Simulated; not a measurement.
# Ba4Fe2Mo2O12, PBE: a self-consistent calculation at fixed positions

Program: an electronic-structure code (development build), plane waves with its own PAW datasets. The cell is a slab in vacuum. It was generated, and needn't be a real material.

## Input

Lengths are in Å, energies in eV and positions fractional. Keys for the starting density, mixing and convergence are left out.

```yaml
crystal:
  lattice:
    - [5.796247, 0.0, 0.0]
    - [2.895291, -5.00735, 0.0]
    - [0.0, 0.0, 19.244662]
  atoms:
    - { symbol: Ba, position: [0.268286, 0.31635, 0.026586] }
    - { symbol: Ba, position: [0.594879, 0.641969, 0.277468] }
    - { symbol: Ba, position: [0.920339, 0.959338, 0.155081] }
    - { symbol: Ba, position: [0.272102, 0.302602, 0.39485] }
    - { symbol: Fe, position: [0.627161, 0.63303, 0.09513] }
    - { symbol: Fe, position: [0.952998, 0.97064, 0.344775] }
    - { symbol: Mo, position: [0.304733, 0.31067, 0.217626] }
    - { symbol: Mo, position: [0.619246, 0.60581, 0.455259] }
    - { symbol: O, position: [0.800125, 0.281233, 0.0342] }
    - { symbol: O, position: [0.130771, 0.620811, 0.274353] }
    - { symbol: O, position: [0.453019, 0.442067, 0.151948] }
    - { symbol: O, position: [0.768083, 0.791964, 0.398488] }
    - { symbol: O, position: [0.464867, 0.965052, 0.160014] }
    - { symbol: O, position: [0.78598, 0.318606, 0.402816] }
    - { symbol: O, position: [0.784429, 0.807354, 0.034362] }
    - { symbol: O, position: [0.109213, 0.146701, 0.280527] }
    - { symbol: O, position: [0.302382, 0.782628, 0.026302] }
    - { symbol: O, position: [0.612725, 0.104209, 0.275043] }
    - { symbol: O, position: [0.950737, 0.46111, 0.157936] }
    - { symbol: O, position: [0.295311, 0.801579, 0.400802] }
kpoints:
  mp_grid: { grid: [4, 4, 1], shift: [0.0, 0.5, 0.0] }
magnetization:
  spin_polarized: false
scf:
  occupations: { method: fermi_dirac }
  lower_state_search: "off"
hamiltonian:
  pseudopotentials: { kind: paw }
  xc: pbe
basis:
  ecutwfc: 420
```

## Result

- Free energy: -49482.5685 eV per cell, -2474.1284 eV per atom (its zero depends on the PAW datasets)
- Energy extrapolated to zero smearing: -49482.1866 eV per cell
- Valence electrons: 172
- k-points at the start of the run: 8
- Spin: not polarised

Electrons near each atom are the smooth valence density's integral over a sphere (radii in Å: Ba 1.40, Fe 1.40, Mo 1.40, O 0.95). The spheres may overlap, only waves up to 11 Å⁻¹ are summed, and the values aren't ionic charges.

| Atom | Electrons |
|---|---|
| Ba 1 | 7.32 |
| Ba 2 | 7.42 |
| Ba 3 | 7.42 |
| Ba 4 | 7.39 |
| Fe 5 | 15.68 |
| Fe 6 | 15.64 |
| Mo 7 | 13.27 |
| Mo 8 | 13.21 |
| O 9 | 5.39 |
| O 10 | 5.68 |
| O 11 | 5.68 |
| O 12 | 5.60 |
| O 13 | 5.63 |
| O 14 | 5.75 |
| O 15 | 5.42 |
| O 16 | 5.61 |
| O 17 | 5.38 |
| O 18 | 5.68 |
| O 19 | 5.61 |
| O 20 | 5.64 |

Long-wave Fourier components of the smooth valence density, as its integral over the cell times exp(-iG·r), in electrons:

| h k l | d, Å | Re | Im |
|---|---|---|---|
| 0 0 1 | 19.245 | 9.57 | -111 |
| 0 0 2 | 9.622 | -3.64 | 1.58 |
| 0 0 3 | 6.415 | 13.3 | -36.3 |
| 1 0 0 | 5.018 | -9.20 | 11.3 |
| 1 1 0 | 5.015 | 1.25 | -10.4 |
| 0 1 0 | 5.007 | -9.03 | 9.05 |
| 1 0 1 | 4.856 | -5.40 | -0.98 |
| 1 0 -1 | 4.856 | -9.41 | -3.91 |
| 1 1 1 | 4.853 | -8.02 | 1.51 |
| 1 1 -1 | 4.853 | -11.8 | -0.03 |
| 0 1 1 | 4.846 | -6.85 | -1.88 |
| 0 1 -1 | 4.846 | -7.13 | -2.20 |
| 0 0 4 | 4.811 | -8.56 | -2.42 |
| 1 0 2 | 4.449 | -9.17 | 32.9 |

This state isn't known to be the ground state.
